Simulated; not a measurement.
# Pa, r2SCAN with spin-orbit coupling: a self-consistent calculation at fixed positions

Program: an electronic-structure code (development build), plane waves with its own PAW datasets. The cell matches entry 1537782 of the Crystallography Open Database, at 1.049 times its volume per atom.

## Input

Lengths are in Å, energies in eV and positions fractional. Keys for the starting density, mixing and convergence are left out.

```yaml
crystal:
  lattice:
    - [-2.001826, 2.001826, 1.648204]
    - [2.001826, -2.001826, 1.648204]
    - [2.001826, 2.001826, -1.648204]
  atoms:
    - { symbol: Pa, position: [0.0, 0.0, 0.0] }
kpoints:
  mp_grid: { grid: [7, 7, 6], shift: [0.0, 0.0, 0.0] }
magnetization:
  noncollinear: true
  spin_orbit: true
scf:
  occupations: { method: fermi_dirac, width: 0.0242 }
hamiltonian:
  pseudopotentials: { kind: paw_fr }
  xc: r2scan
basis:
  ecutwfc: 500
```

## Result

- Free energy: -13627.1283 eV per cell, -13627.1283 eV per atom (its zero depends on the PAW datasets)
- Energy extrapolated to zero smearing: -13627.1266 eV per cell
- Valence electrons: 13
- k-points at the start of the run: 88
- Spin: spinor wavefunctions, with every site's spin moment under 0.01 μB

Electrons near each atom are the smooth valence density's integral over a sphere (radii in Å: Pa 1.40). The spheres may overlap, only waves up to 11 Å⁻¹ are summed, and the values aren't ionic charges.

| Atom | Electrons |
|---|---|
| Pa 1 | 9.86 |

Long-wave Fourier components of the smooth valence density, as its integral over the cell times exp(-iG·r), in electrons:

| h k l | d, Å | Re | Im |
|---|---|---|---|
| 0 0 1 | 2.831 | 4.09 | 0.00 |
| 1 -1 0 | 2.831 | 4.12 | 0.00 |
| 0 1 0 | 2.545 | 3.21 | 0.00 |
| 0 1 -1 | 2.545 | 3.20 | 0.00 |
| 1 0 0 | 2.545 | 3.21 | 0.00 |
| 1 0 -1 | 2.545 | 3.20 | 0.00 |
| 1 -1 1 | 2.002 | 1.59 | 0.00 |
| 1 -1 -1 | 2.002 | 1.59 | 0.00 |
| 1 1 -1 | 1.648 | 0.67 | 0.00 |
| 0 1 1 | 1.573 | 0.44 | 0.00 |
| 0 1 -2 | 1.573 | 0.43 | 0.00 |
| 1 0 1 | 1.573 | 0.44 | 0.00 |
| 1 0 -2 | 1.573 | 0.43 | 0.00 |
| 1 -2 0 | 1.573 | 0.43 | 0.00 |

This state isn't known to be the ground state.
